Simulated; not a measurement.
# Na6Al2P4, r2SCAN: a self-consistent calculation at fixed positions

Program: an electronic-structure code (development build), plane waves with its own PAW datasets. The cell is a slab in vacuum. It was generated, and needn't be a real material.

## Input

Lengths are in Å, energies in eV and positions fractional. Keys for the starting density, mixing and convergence are left out.

```yaml
crystal:
  lattice:
    - [7.919853, 0.0, 0.0]
    - [2.896922, 7.485014, 0.0]
    - [0.0, 0.0, 13.359294]
  atoms:
    - { symbol: Na, position: [0.401849, 0.620757, 0.070042] }
    - { symbol: Na, position: [0.157781, 0.846139, 0.254982] }
    - { symbol: Al, position: [0.668165, 0.332192, 0.258455] }
    - { symbol: Al, position: [0.872876, 0.134307, 0.079461] }
    - { symbol: P, position: [0.988505, 0.223544, 0.230513] }
    - { symbol: P, position: [0.559824, 0.241232, 0.109725] }
    - { symbol: P, position: [0.993608, 0.793006, 0.064235] }
    - { symbol: P, position: [0.553246, 0.663265, 0.277698] }
    - { symbol: Na, position: [0.278312, 0.344459, 0.26436] }
    - { symbol: Na, position: [0.288702, 0.102012, 0.063817] }
    - { symbol: Na, position: [0.852742, 0.521463, 0.097115] }
    - { symbol: Na, position: [0.696213, 0.923666, 0.235061] }
kpoints:
  mp_grid: { grid: [3, 3, 1], shift: [0.0, 0.0, 0.0] }
magnetization:
  spin_polarized: false
scf:
  occupations: { method: fermi_dirac }
  lower_state_search: "off"
hamiltonian:
  pseudopotentials: { kind: paw }
  xc: r2scan
basis:
  ecutwfc: 500
```

## Result

- Free energy: -13050.5358 eV per cell, -1087.5447 eV per atom (its zero depends on the PAW datasets)
- Energy extrapolated to zero smearing: -13050.4475 eV per cell
- Valence electrons: 80
- k-points at the start of the run: 5
- Spin: not polarised

Electrons near each atom are the smooth valence density's integral over a sphere (radii in Å: Na 1.40, Al 1.40, P 1.39). The spheres may overlap, only waves up to 11 Å⁻¹ are summed, and the values aren't ionic charges.

| Atom | Electrons |
|---|---|
| Na 1 | 8.23 |
| Na 2 | 8.26 |
| Al 3 | 2.07 |
| Al 4 | 2.04 |
| P 5 | 4.49 |
| P 6 | 4.55 |
| P 7 | 4.20 |
| P 8 | 4.23 |
| Na 9 | 8.21 |
| Na 10 | 8.18 |
| Na 11 | 8.26 |
| Na 12 | 8.25 |

Long-wave Fourier components of the smooth valence density, as the integral over the cell of the density times exp(-iG·r), in electrons:

| h k l | d, Å | Re | Im |
|---|---|---|---|
| 0 0 1 | 13.359 | 33.1 | -57.0 |
| 0 1 0 | 7.485 | 0.04 | 1.57 |
| 1 0 0 | 7.386 | -2.37 | -6.21 |
| 0 0 2 | 6.680 | -16.1 | -28.1 |
| 1 1 0 | 6.576 | 0.91 | -1.26 |
| 0 1 1 | 6.530 | -1.24 | -0.99 |
| 0 1 -1 | 6.530 | -2.74 | 1.77 |
| 1 0 1 | 6.464 | -3.74 | -0.74 |
| 1 0 -1 | 6.464 | 2.83 | -3.70 |
| 1 1 1 | 5.900 | 0.96 | -3.17 |
| 1 1 -1 | 5.900 | -0.94 | -3.10 |
| 0 1 2 | 4.984 | -6.23 | 2.65 |
| 0 1 -2 | 4.984 | -4.81 | -2.60 |
| 1 0 2 | 4.954 | 0.79 | -0.89 |

This state isn't known to be the ground state.
